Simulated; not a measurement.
# O2HfCr, a composed functional: a self-consistent calculation at fixed positions

Program: an electronic-structure code (development build), plane waves with its own PAW datasets. The cell is a known structure type with other elements put in, then strained and with its atoms displaced. It was generated, and needn't be a real material.

## Input

Lengths are in Å, energies in eV and positions fractional. Keys for the starting density, mixing and convergence are left out.

```yaml
crystal:
  lattice:
    - [3.050353, 0.063598, 0.027649]
    - [-1.470099, 2.660932, -0.058776]
    - [0.00913, -1.881218, 5.108418]
  atoms:
    - { symbol: O, position: [0.227443, 0.444889, 0.726571] }
    - { symbol: O, position: [0.775932, 0.53734, 0.297064] }
    - { symbol: Hf, position: [0.968689, 0.993014, 0.004323] }
    - { symbol: Cr, position: [0.505759, 0.968267, 0.492034], spin: 2.1 }
  symmetry: { detect: false, time_reversal: true }
kpoints:
  mp_grid: { grid: [4, 4, 2], shift: [0, 0, 0] }
magnetization:
  spin_polarized: true
scf:
  occupations: { method: fermi_dirac, width: 0.0102 }
hamiltonian:
  pseudopotentials: { kind: paw }
  xc: { preset: r2scan0, exx: 0.396 }
basis:
  ecutwfc: 500
```

## Result

The hybrid ran on the mesh above. Its free energy and density were then corrected to a 7×7×4 mesh, by adding the change that an r2SCAN run showed between the two meshes.

- Free energy: -20244.9102 eV per cell, -5061.2276 eV per atom (its zero depends on the PAW datasets)
- Valence electrons: 52
- k-points at the start of the run: 20
- Spin: collinear
- Total spin moment of the cell: about 3.1 μB

Electrons near each atom are the smooth valence density's integral over a sphere (radii in Å: O 0.95, Hf 1.40, Cr 1.40). The spheres may overlap, only waves up to 11 Å⁻¹ are summed, and the values aren't ionic charges. The spin moments are the program's own, from other spheres that don't overlap.

| Atom | Electrons | Spin moment, μB |
|---|---|---|
| O 1 | 5.86 | -0.03 |
| O 2 | 5.91 | -0.01 |
| Hf 3 | 24.26 | -0.42 |
| Cr 4 | 13.86 | 2.94 |

Long-wave Fourier components of the smooth valence density, as its integral over the cell times exp(-iG·r), in electrons:

| h k l | d, Å | Re | Im |
|---|---|---|---|
| 0 0 1 | 5.076 | 7.89 | -1.02 |
| 0 1 -1 | 2.664 | 6.72 | -0.24 |
| 1 0 0 | 2.659 | 8.16 | 3.42 |
| 1 -1 0 | 2.554 | 8.05 | 4.26 |
| 1 0 -1 | 2.546 | 15.4 | 2.17 |
| 0 0 2 | 2.538 | 16.8 | 1.06 |
| 0 1 0 | 2.509 | 15.8 | 1.92 |
| 1 -1 1 | 2.490 | 15.4 | 1.49 |
| 0 1 -2 | 2.233 | 27.8 | 3.48 |
| 1 0 1 | 2.203 | 27.2 | 1.83 |
| 1 -1 -1 | 2.118 | 25.8 | 0.31 |
| 1 0 -2 | 2.021 | 6.98 | 4.24 |
| 1 -1 2 | 2.013 | 7.39 | 1.74 |
| 0 1 1 | 1.983 | 8.53 | -1.53 |

This state isn't known to be the ground state. A hybrid can settle in a wrong state on a partly filled d or f shell, so these values are doubtful.
